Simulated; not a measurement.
# W2Li2, PBE: a self-consistent calculation at fixed positions

Program: an electronic-structure code (development build), plane waves with its own PAW datasets. The cell is a known structure type with other elements put in, at an estimated volume. It was generated, and needn't be a real material.

## Input

Lengths are in Å, energies in eV and positions fractional. Keys for the starting density, mixing and convergence are left out.

```yaml
crystal:
  lattice:
    - [1.52667098, 2.64426945, 0.0]
    - [-3.05334196, 5.2885389, 0.0]
    - [0.0, 0.0, 2.98199883]
  atoms:
    - { symbol: W, position: [0.0, 0.0, 0.0], spin: 1, spin_axis: [0.0, 0.0, 1.0] }
    - { symbol: W, position: [0.0, 0.5, 0.0], spin: -1, spin_axis: [0.0, 0.0, 1.0] }
    - { symbol: Li, position: [0.66667, 0.33333, 0.5] }
    - { symbol: Li, position: [0.66667, 0.83333, 0.5] }
kpoints:
  mp_grid: { grid: [7, 4, 6], shift: [0.5, 0.5, 0.5] }
magnetization:
  noncollinear: true
  spin_orbit: false
scf:
  occupations: { method: methfessel_paxton, width: 0.055 }
hamiltonian:
  pseudopotentials: { kind: paw }
  xc: pbe
basis:
  ecutwfc: 420
```

## Result

- Free energy: -21171.1928 eV per cell, -5292.7982 eV per atom (its zero depends on the PAW datasets)
- Energy extrapolated to zero smearing: -21171.1927 eV per cell
- Valence electrons: 34
- k-points at the start of the run: 42
- Spin: spinor wavefunctions, with every site's spin moment under 0.01 μB

Electrons near each atom are the smooth valence density's integral over a sphere (radii in Å: W 1.40, Li 1.40). The spheres may overlap, only waves up to 11 Å⁻¹ are summed, and the values aren't ionic charges.

| Atom | Electrons |
|---|---|
| W 1 | 12.53 |
| W 2 | 12.53 |
| Li 3 | 4.61 |
| Li 4 | 4.61 |

Long-wave Fourier components of the smooth valence density, as its integral over the cell times exp(-iG·r), in electrons:

| h k l | d, Å | Re | Im |
|---|---|---|---|
| 0 0 1 | 2.982 | 10.7 | 0.00 |
| 0 2 0 | 2.644 | 10.7 | 3.08 |
| 1 0 0 | 2.644 | 10.7 | 3.09 |
| 1 2 0 | 2.644 | 10.7 | -3.08 |
| 0 2 1 | 1.978 | 9.00 | -2.45 |
| 0 2 -1 | 1.978 | 9.00 | -2.45 |
| 1 0 1 | 1.978 | 9.03 | -2.45 |
| 1 0 -1 | 1.978 | 9.03 | -2.45 |
| 1 2 1 | 1.978 | 9.02 | 2.45 |
| 1 2 -1 | 1.978 | 9.02 | 2.45 |
| 1 4 0 | 1.527 | 6.55 | 0.00 |
| 1 -2 0 | 1.527 | 6.56 | 0.00 |
| 2 2 0 | 1.527 | 6.52 | 0.00 |
| 0 0 2 | 1.491 | 6.21 | 0.00 |

This state isn't known to be the ground state.
